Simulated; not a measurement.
# LuGe3, PBE: a self-consistent calculation at fixed positions

Program: an electronic-structure code (development build), plane waves with its own PAW datasets. The cell is a known structure type with other elements put in, then strained and with its atoms displaced. It was generated, and needn't be a real material.

## Input

Lengths are in Å, energies in eV and positions fractional. Keys for the starting density, mixing and convergence are left out.

```yaml
crystal:
  lattice:
    - [4.121447, 0.008768, -0.021064]
    - [0.008768, 4.067602, -0.012773]
    - [-0.021064, -0.012773, 4.105719]
  atoms:
    - { symbol: Lu, position: [0.006922, 0.989089, 0.016119] }
    - { symbol: Ge, position: [0.035728, 0.508119, 0.541188] }
    - { symbol: Ge, position: [0.542589, 0.952479, 0.523766] }
    - { symbol: Ge, position: [0.549245, 0.446742, 0.019587] }
kpoints:
  mp_grid: { grid: [5, 5, 5], shift: [0.5, 0.5, 0.0] }
magnetization:
  spin_polarized: false
scf:
  occupations: { method: fermi_dirac }
  lower_state_search: "off"
hamiltonian:
  pseudopotentials: { kind: paw }
  xc: pbe
basis:
  ecutwfc: 420
```

## Result

- Free energy: -27618.0332 eV per cell, -6904.5083 eV per atom (its zero depends on the PAW datasets)
- Energy extrapolated to zero smearing: -27618.0016 eV per cell
- Valence electrons: 67
- k-points at the start of the run: 63
- Spin: not polarised

Electrons near each atom are the smooth valence density's integral over a sphere (radii in Å: Lu 1.40, Ge 1.40). The spheres may overlap, only waves up to 11 Å⁻¹ are summed, and the values aren't ionic charges.

| Atom | Electrons |
|---|---|
| Lu 1 | 23.17 |
| Ge 2 | 13.08 |
| Ge 3 | 13.06 |
| Ge 4 | 13.04 |

Long-wave Fourier components of the smooth valence density, as its integral over the cell times exp(-iG·r), in electrons:

| h k l | d, Å | Re | Im |
|---|---|---|---|
| 1 0 0 | 4.121 | 9.45 | 3.05 |
| 0 0 1 | 4.106 | 9.11 | 1.15 |
| 0 1 0 | 4.067 | 8.86 | 1.54 |
| 1 0 -1 | 2.924 | 7.45 | 1.31 |
| 1 1 0 | 2.901 | 7.67 | 2.98 |
| 0 1 -1 | 2.898 | 8.80 | -3.52 |
| 1 0 1 | 2.894 | 8.28 | 2.16 |
| 1 -1 0 | 2.889 | 6.90 | -0.81 |
| 0 1 1 | 2.881 | 7.13 | -6.81 |
| 1 1 -1 | 2.382 | 39.3 | 4.43 |
| 1 -1 -1 | 2.366 | 37.6 | -6.92 |
| 1 -1 1 | 2.360 | 33.9 | -17.7 |
| 1 1 1 | 2.356 | 38.0 | -7.09 |
| 2 0 0 | 2.061 | 32.0 | -12.5 |

This state isn't known to be the ground state.
